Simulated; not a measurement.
# I5B2Sr2N, a composed functional: a self-consistent calculation at fixed positions

Program: an electronic-structure code (development build), plane waves with its own PAW datasets. The cell is a stack of two films. It was generated, and needn't be a real material.

## Input

Lengths are in Å, energies in eV and positions fractional. Keys for the starting density, mixing and convergence are left out.

```yaml
crystal:
  lattice:
    - [8.17416, 0.003335, -0.029123]
    - [-0.487003, -4.105805, -0.00528]
    - [-0.031358, 0.015063, 8.852807]
  atoms:
    - { symbol: I, position: [0.621285, 0.309496, 0.417869] }
    - { symbol: I, position: [0.225503, 0.833661, 0.120742] }
    - { symbol: B, position: [0.435179, 0.81914, 0.432626] }
    - { symbol: B, position: [0.425526, 0.346024, 0.149847] }
    - { symbol: I, position: [0.139081, 0.275208, 0.423046] }
    - { symbol: I, position: [0.720562, 0.832305, 0.149081] }
    - { symbol: I, position: [0.815, 0.453833, 0.837097] }
    - { symbol: Sr, position: [0.458589, 0.825924, 0.908119] }
    - { symbol: Sr, position: [0.125311, 0.138833, 0.757243] }
    - { symbol: "N", position: [0.338411, 0.729534, 0.669028] }
kpoints:
  mp_grid: { grid: [3, 5, 2], shift: [0.0, 0.0, 0.5] }
magnetization:
  spin_polarized: false
scf:
  occupations: { method: fermi_dirac }
  lower_state_search: "off"
hamiltonian:
  pseudopotentials: { kind: paw }
  xc:
    exchange: { pbe: { weight: 1.0, kappa: 0.985, mu: 0.2547 } }
    correlation: pbe
basis:
  ecutwfc: 420
```

## Result

- Free energy: -45576.8497 eV per cell, -4557.6850 eV per atom (its zero depends on the PAW datasets)
- Energy extrapolated to zero smearing: -45576.7219 eV per cell
- Valence electrons: 116
- k-points at the start of the run: 15
- Spin: not polarised

Electrons near each atom are the smooth valence density's integral over a sphere (radii in Å: I 1.40, B 1.15, Sr 1.40, N 1.02). The spheres may overlap, only waves up to 11 Å⁻¹ are summed, and the values aren't ionic charges.

| Atom | Electrons |
|---|---|
| I 1 | 14.99 |
| I 2 | 15.17 |
| B 3 | 2.08 |
| B 4 | 2.14 |
| I 5 | 15.09 |
| I 6 | 15.12 |
| I 7 | 15.15 |
| Sr 8 | 8.28 |
| Sr 9 | 8.06 |
| N 10 | 4.48 |

Long-wave Fourier components of the smooth valence density, as its integral over the cell times exp(-iG·r), in electrons:

| h k l | d, Å | Re | Im |
|---|---|---|---|
| 0 0 1 | 8.853 | 5.86 | -10.7 |
| 1 0 0 | 8.117 | -5.09 | -1.57 |
| 1 0 -1 | 6.005 | 0.93 | -1.58 |
| 1 0 1 | 5.960 | -1.56 | 14.9 |
| 0 0 2 | 4.426 | -0.52 | 10.4 |
| 0 1 0 | 4.106 | -0.09 | -0.70 |
| 2 0 0 | 4.058 | -27.9 | -20.3 |
| 1 0 -2 | 3.898 | 3.89 | -6.25 |
| 1 0 2 | 3.874 | -18.9 | -4.31 |
| 1 -1 0 | 3.852 | -5.69 | -3.19 |
| 0 1 -1 | 3.729 | 3.75 | 42.4 |
| 0 1 1 | 3.720 | 13.8 | 21.5 |
| 2 0 -1 | 3.700 | 9.03 | 9.95 |
| 2 0 1 | 3.679 | -34.9 | 30.1 |

This state isn't known to be the ground state.
